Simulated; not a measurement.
# Ir4S8, a composed functional: a self-consistent calculation at fixed positions

Program: an electronic-structure code (development build), plane waves with its own PAW datasets. The cell is a known structure type with other elements put in, at an estimated volume. It was generated, and needn't be a real material.

## Input

Lengths are in Å, energies in eV and positions fractional. Keys for the starting density, mixing and convergence are left out.

```yaml
crystal:
  lattice:
    - [4.99241294, 0.0, 0.0]
    - [0.0, 6.14906399, 0.0]
    - [0.0, 0.0, 5.47691007]
  atoms:
    - { symbol: Ir, position: [0.0, 0.1522, 0.25] }
    - { symbol: Ir, position: [0.5, 0.3478, 0.75] }
    - { symbol: Ir, position: [0.0, 0.8478, 0.75] }
    - { symbol: Ir, position: [0.5, 0.6522, 0.25] }
    - { symbol: S, position: [0.7336, 0.6245, 0.9186] }
    - { symbol: S, position: [0.7664, 0.8755, 0.4186] }
    - { symbol: S, position: [0.2336, 0.8755, 0.0814] }
    - { symbol: S, position: [0.2664, 0.6245, 0.5814] }
    - { symbol: S, position: [0.2664, 0.3755, 0.0814] }
    - { symbol: S, position: [0.2336, 0.1245, 0.5814] }
    - { symbol: S, position: [0.7664, 0.1245, 0.9186] }
    - { symbol: S, position: [0.7336, 0.3755, 0.4186] }
kpoints:
  mp_grid: { grid: [4, 3, 4], shift: [0.0, 0.0, 0.5] }
magnetization:
  spin_polarized: false
scf:
  occupations: { method: fermi_dirac, width: 0.0378 }
  lower_state_search: "off"
hamiltonian:
  pseudopotentials: { kind: paw }
  xc:
    exchange: { pbe: { weight: 1.0, kappa: 0.461, mu: 0.2045 } }
    correlation: lda
basis:
  ecutwfc: 420
```

## Result

- Free energy: -55231.4007 eV per cell, -4602.6167 eV per atom (its zero depends on the PAW datasets)
- Energy extrapolated to zero smearing: -55231.3851 eV per cell
- Valence electrons: 116
- k-points at the start of the run: 12
- Spin: not polarised

Electrons near each atom are the smooth valence density's integral over a sphere (radii in Å: Ir 1.40, S 1.32). The spheres may overlap, only waves up to 11 Å⁻¹ are summed, and the values aren't ionic charges.

| Atom | Electrons |
|---|---|
| Ir 1 | 17.21 |
| Ir 2 | 17.21 |
| Ir 3 | 17.21 |
| Ir 4 | 17.21 |
| S 5 | 6.14 |
| S 6 | 6.14 |
| S 7 | 6.14 |
| S 8 | 6.14 |
| S 9 | 6.14 |
| S 10 | 6.14 |
| S 11 | 6.14 |
| S 12 | 6.14 |

Long-wave Fourier components of the smooth valence density, as its integral over the cell times exp(-iG·r), in electrons:

| h k l | d, Å | Re | Im |
|---|---|---|---|
| 1 1 0 | 3.876 | 29.9 | 0.00 |
| 1 -1 0 | 3.876 | 29.9 | 0.00 |
| 1 1 1 | 3.164 | -33.3 | 0.00 |
| 1 1 -1 | 3.164 | 33.3 | 0.00 |
| 1 -1 1 | 3.164 | 33.3 | 0.00 |
| 1 -1 -1 | 3.164 | -33.3 | 0.00 |
| 0 2 0 | 3.075 | -13.4 | 0.00 |
| 0 0 2 | 2.739 | -26.8 | 0.00 |
| 0 2 1 | 2.681 | -25.0 | 0.00 |
| 0 2 -1 | 2.681 | 25.0 | 0.00 |
| 2 0 0 | 2.496 | 18.4 | 0.00 |
| 1 0 2 | 2.401 | -11.3 | 0.00 |
| 1 0 -2 | 2.401 | 11.3 | 0.00 |
| 1 2 1 | 2.362 | 11.0 | 0.00 |

This state isn't known to be the ground state.
